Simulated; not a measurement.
# F6BaPb, PBEsol: a self-consistent calculation at fixed positions

Program: an electronic-structure code (development build), plane waves with its own PAW datasets. The cell is a slab in vacuum. It was generated, and needn't be a real material.

## Input

Lengths are in Å, energies in eV and positions fractional. Keys for the starting density, mixing and convergence are left out.

```yaml
crystal:
  lattice:
    - [4.92627, 0.0, 0.0]
    - [-0.811182, 4.874987, 0.0]
    - [0.0, 0.0, 20.42324036]
  atoms:
    - { symbol: F, position: [0.785073, 0.233932, 0.49285764] }
    - { symbol: F, position: [0.196838, 0.826438, 0.49599418] }
    - { symbol: F, position: [0.25783, 0.272071, 0.39714214] }
    - { symbol: F, position: [0.008283, 0.652311, 0.6025454] }
    - { symbol: F, position: [0.688426, 0.707286, 0.46802227] }
    - { symbol: F, position: [0.588867, 0.071216, 0.60285786] }
    - { symbol: Ba, position: [0.388906, 0.441155, 0.55028161] }
    - { symbol: Pb, position: [0.971763, 0.983853, 0.428877] }
kpoints:
  mp_grid: { grid: [4, 4, 1], shift: [0.5, 0.5, 0.0] }
magnetization:
  spin_polarized: false
scf:
  occupations: { method: fermi_dirac }
hamiltonian:
  pseudopotentials: { kind: paw }
  xc: pbesol
basis:
  ecutwfc: 420
```

## Result

- Free energy: -22419.3778 eV per cell, -2802.4222 eV per atom (its zero depends on the PAW datasets)
- Energy extrapolated to zero smearing: -22419.2267 eV per cell
- Valence electrons: 66
- k-points at the start of the run: 8
- Spin: not polarised

Electrons near each atom are the smooth valence density's integral over a sphere (radii in Å: F 0.96, Ba 1.40, Pb 1.40). The spheres may overlap, only waves up to 11 Å⁻¹ are summed, and the values aren't ionic charges.

| Atom | Electrons |
|---|---|
| F 1 | 6.66 |
| F 2 | 6.71 |
| F 3 | 6.68 |
| F 4 | 6.52 |
| F 5 | 6.71 |
| F 6 | 6.53 |
| Ba 7 | 7.37 |
| Pb 8 | 12.43 |

Long-wave Fourier components of the smooth valence density, as the integral over the cell of the density times exp(-iG·r), in electrons:

| h k l | d, Å | Re | Im |
|---|---|---|---|
| 0 0 1 | 20.423 | -59.0 | -0.45 |
| 0 0 2 | 10.212 | 41.0 | 1.73 |
| 0 0 3 | 6.808 | -18.9 | -4.16 |
| 0 0 4 | 5.106 | 0.51 | 7.27 |
| 0 1 0 | 4.875 | 7.69 | 0.41 |
| 1 0 0 | 4.859 | 7.20 | 0.72 |
| 0 1 1 | 4.742 | -9.86 | -5.17 |
| 0 1 -1 | 4.742 | -3.57 | 2.94 |
| 1 0 1 | 4.728 | -8.78 | -5.93 |
| 1 0 -1 | 4.728 | -3.84 | 3.28 |
| 0 1 2 | 4.399 | 8.43 | 10.3 |
| 0 1 -2 | 4.399 | -0.17 | -4.55 |
| 1 0 2 | 4.388 | 6.93 | 11.0 |
| 1 0 -2 | 4.388 | 0.99 | -5.32 |

This state isn't known to be the ground state.
